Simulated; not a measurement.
# Ba2H2F2, PBE: a self-consistent calculation at fixed positions

Program: an electronic-structure code (development build), plane waves with its own PAW datasets. The cell is a known structure type with other elements put in, at an estimated volume. It was generated, and needn't be a real material.

## Input

Lengths are in Å, energies in eV and positions fractional. Keys for the starting density, mixing and convergence are left out.

```yaml
crystal:
  lattice:
    - [4.055188, 0.0, 0.0]
    - [0.0, 4.055188, 0.0]
    - [0.0, 0.0, 6.625559]
  atoms:
    - { symbol: Ba, position: [0.0, 0.5, 0.215] }
    - { symbol: Ba, position: [0.5, 0.0, 0.785] }
    - { symbol: H, position: [0.0, 0.0, 0.0] }
    - { symbol: H, position: [0.5, 0.5, 0.0] }
    - { symbol: F, position: [0.0, 0.5, 0.65] }
    - { symbol: F, position: [0.5, 0.0, 0.35] }
kpoints:
  mp_grid: { grid: [5, 5, 3], shift: [0.5, 0.5, 0.0] }
magnetization:
  spin_polarized: false
scf:
  occupations: { method: gaussian, width: 0.0145 }
  lower_state_search: "off"
hamiltonian:
  pseudopotentials: { kind: paw }
  xc: pbe
basis:
  ecutwfc: 420
```

## Result

- Free energy: -13554.5130 eV per cell, -2259.0855 eV per atom (its zero depends on the PAW datasets)
- Energy extrapolated to zero smearing: -13554.5130 eV per cell
- Valence electrons: 36
- k-points at the start of the run: 12
- Spin: not polarised

Electrons near each atom are the smooth valence density's integral over a sphere (radii in Å: Ba 1.40, H 0.66, F 0.96). The spheres may overlap, only waves up to 11 Å⁻¹ are summed, and the values aren't ionic charges.

| Atom | Electrons |
|---|---|
| Ba 1 | 7.37 |
| Ba 2 | 7.37 |
| H 3 | 0.69 |
| H 4 | 0.69 |
| F 5 | 6.65 |
| F 6 | 6.65 |

Long-wave Fourier components of the smooth valence density, as its integral over the cell times exp(-iG·r), in electrons:

| h k l | d, Å | Re | Im |
|---|---|---|---|
| 0 0 1 | 6.626 | -2.51 | 0.00 |
| 0 1 1 | 3.459 | 0.00 | -1.12 |
| 0 1 -1 | 3.459 | 0.00 | 1.12 |
| 1 0 1 | 3.459 | 0.00 | 1.12 |
| 1 0 -1 | 3.459 | 0.00 | -1.12 |
| 0 0 2 | 3.313 | -9.16 | 0.00 |
| 1 1 0 | 2.868 | -15.6 | 0.00 |
| 1 -1 0 | 2.868 | -15.6 | 0.00 |
| 1 1 1 | 2.632 | 6.45 | 0.00 |
| 1 1 -1 | 2.632 | 6.45 | 0.00 |
| 1 -1 1 | 2.632 | 6.45 | 0.00 |
| 1 -1 -1 | 2.632 | 6.45 | 0.00 |
| 0 1 2 | 2.566 | 0.00 | 11.6 |
| 0 1 -2 | 2.566 | 0.00 | -11.6 |

This state isn't known to be the ground state.
